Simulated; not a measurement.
# As4H11, BLYP: a self-consistent calculation at fixed positions

Program: an electronic-structure code (development build), plane waves with its own PAW datasets. The cell is a crystal's, with a point defect. It was generated, and needn't be a real material.

## Input

Lengths are in Å, energies in eV and positions fractional. Keys for the starting density, mixing and convergence are left out.

```yaml
crystal:
  lattice:
    - [6.457071, -0.000319, -0.088166]
    - [-0.000319, 6.255027, 0.110087]
    - [-0.088166, 0.110087, 6.451537]
  atoms:
    - { symbol: As, position: [0.244781, 0.251739, 0.251331] }
    - { symbol: As, position: [0.246566, 0.751171, 0.746691] }
    - { symbol: As, position: [0.75295, 0.744935, 0.252651] }
    - { symbol: As, position: [0.754265, 0.251045, 0.757139] }
    - { symbol: H, position: [0.18677, 0.497392, 0.00027] }
    - { symbol: H, position: [0.999437, 0.682691, 0.506548] }
    - { symbol: H, position: [0.815582, 0.497982, 0.998732] }
    - { symbol: H, position: [0.997589, 0.315776, 0.505699] }
    - { symbol: H, position: [8.8e-05, 0.181956, 0.497911] }
    - { symbol: H, position: [0.497675, 0.002176, 0.688613] }
    - { symbol: H, position: [0.999168, 0.812731, 0.499886] }
    - { symbol: H, position: [0.504847, 0.002645, 0.315991] }
    - { symbol: H, position: [0.497402, 0.001461, 0.184858] }
    - { symbol: H, position: [0.680052, 0.502332, 0.999256] }
    - { symbol: H, position: [0.508251, 0.996562, 0.813594] }
kpoints:
  mp_grid: { grid: [3, 3, 3], shift: [0.0, 0.0, 0.5] }
magnetization:
  spin_polarized: false
scf:
  occupations: { method: fermi_dirac, width: 0.0358 }
  lower_state_search: "off"
hamiltonian:
  pseudopotentials: { kind: paw }
  xc: blyp
basis:
  ecutwfc: 420
```

## Result

- Free energy: -19628.4457 eV per cell, -1308.5630 eV per atom (its zero depends on the PAW datasets)
- Energy extrapolated to zero smearing: -19628.4157 eV per cell
- Valence electrons: 71
- k-points at the start of the run: 14
- Spin: not polarised

Electrons near each atom are the smooth valence density's integral over a sphere (radii in Å: As 1.40, H 0.66). The spheres may overlap, only waves up to 11 Å⁻¹ are summed, and the values aren't ionic charges.

| Atom | Electrons |
|---|---|
| As 1 | 13.52 |
| As 2 | 13.54 |
| As 3 | 13.55 |
| As 4 | 13.54 |
| H 5 | 0.51 |
| H 6 | 0.72 |
| H 7 | 0.67 |
| H 8 | 0.70 |
| H 9 | 0.70 |
| H 10 | 0.73 |
| H 11 | 0.72 |
| H 12 | 0.69 |
| H 13 | 0.69 |
| H 14 | 0.67 |
| H 15 | 0.73 |

Long-wave Fourier components of the smooth valence density, as its integral over the cell times exp(-iG·r), in electrons:

| h k l | d, Å | Re | Im |
|---|---|---|---|
| 1 0 0 | 6.455 | 1.69 | 0.79 |
| 0 0 1 | 6.447 | -0.83 | 0.06 |
| 0 1 0 | 6.252 | 0.24 | -0.02 |
| 1 0 -1 | 4.625 | -2.68 | 1.36 |
| 0 1 1 | 4.568 | -2.23 | -0.40 |
| 1 0 1 | 4.500 | -2.62 | 1.35 |
| 1 1 0 | 4.492 | -3.25 | -1.28 |
| 1 -1 0 | 4.490 | -3.24 | -0.80 |
| 0 1 -1 | 4.412 | -2.20 | -1.40 |
| 1 -1 -1 | 3.763 | -0.83 | 44.8 |
| 1 1 1 | 3.696 | 0.09 | 44.2 |
| 1 1 -1 | 3.676 | 0.42 | -45.3 |
| 1 -1 1 | 3.611 | -0.79 | -44.8 |
| 2 0 0 | 3.228 | -37.9 | -0.76 |

This state isn't known to be the ground state.
